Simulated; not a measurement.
# Au4P6, PBE: a self-consistent calculation at fixed positions

Program: an electronic-structure code (development build), plane waves with its own PAW datasets. The cell is strained, with displaced atoms. It was generated, and needn't be a real material.

## Input

Lengths are in Å, energies in eV and positions fractional. Keys for the starting density, mixing and convergence are left out.

```yaml
crystal:
  lattice:
    - [5.840863, -0.021376, 0.064961]
    - [2.946753, -7.16639, 0.215248]
    - [1.41986, 0.106907, -4.595917]
  atoms:
    - { symbol: Au, position: [0.098101, 0.784366, 0.999791] }
    - { symbol: Au, position: [0.880312, 0.235389, 0.000994] }
    - { symbol: Au, position: [0.496658, 0.482246, 0.511107] }
    - { symbol: Au, position: [0.991913, 0.522736, 0.533444] }
    - { symbol: P, position: [0.705534, 0.013221, 0.518831] }
    - { symbol: P, position: [0.296147, 0.012896, 0.460874] }
    - { symbol: P, position: [0.53259, 0.240305, 0.83929] }
    - { symbol: P, position: [0.233501, 0.246724, 0.176753] }
    - { symbol: P, position: [0.445947, 0.749398, 0.203672] }
    - { symbol: P, position: [0.75349, 0.775642, 0.80431] }
kpoints:
  mp_grid: { grid: [4, 3, 4], shift: [0.5, 0.0, 0.0] }
magnetization:
  spin_polarized: false
scf:
  occupations: { method: fermi_dirac }
  lower_state_search: "off"
hamiltonian:
  pseudopotentials: { kind: paw }
  xc: pbe
basis:
  ecutwfc: 420
```

## Result

- Free energy: -57131.4154 eV per cell, -5713.1415 eV per atom (its zero depends on the PAW datasets)
- Energy extrapolated to zero smearing: -57131.4088 eV per cell
- Valence electrons: 106
- k-points at the start of the run: 24
- Spin: not polarised

Electrons near each atom are the smooth valence density's integral over a sphere (radii in Å: Au 1.40, P 1.39). The spheres may overlap, only waves up to 11 Å⁻¹ are summed, and the values aren't ionic charges.

| Atom | Electrons |
|---|---|
| Au 1 | 17.84 |
| Au 2 | 17.88 |
| Au 3 | 17.90 |
| Au 4 | 18.01 |
| P 5 | 4.66 |
| P 6 | 4.64 |
| P 7 | 5.27 |
| P 8 | 5.06 |
| P 9 | 4.80 |
| P 10 | 5.10 |

Long-wave Fourier components of the smooth valence density, as the integral over the cell of the density times exp(-iG·r), in electrons:

| h k l | d, Å | Re | Im |
|---|---|---|---|
| 0 1 0 | 7.149 | -19.8 | -0.50 |
| 1 1 0 | 5.252 | 16.6 | 4.29 |
| 1 0 0 | 5.176 | 16.5 | 1.74 |
| 0 0 1 | 4.607 | -0.69 | 3.61 |
| 1 0 1 | 4.054 | 14.5 | 2.79 |
| 1 1 1 | 3.991 | 13.9 | -4.98 |
| 0 1 -1 | 3.963 | 27.7 | 2.54 |
| 0 1 1 | 3.788 | 26.2 | -4.85 |
| 1 2 0 | 3.668 | -12.6 | -4.65 |
| 1 -1 0 | 3.591 | -11.2 | -5.28 |
| 0 2 0 | 3.575 | -4.07 | 1.89 |
| 1 -1 1 | 3.194 | -7.46 | 0.22 |
| 1 2 1 | 3.103 | -6.68 | 7.96 |
| 1 1 -1 | 3.102 | 22.5 | -0.17 |

This state isn't known to be the ground state.
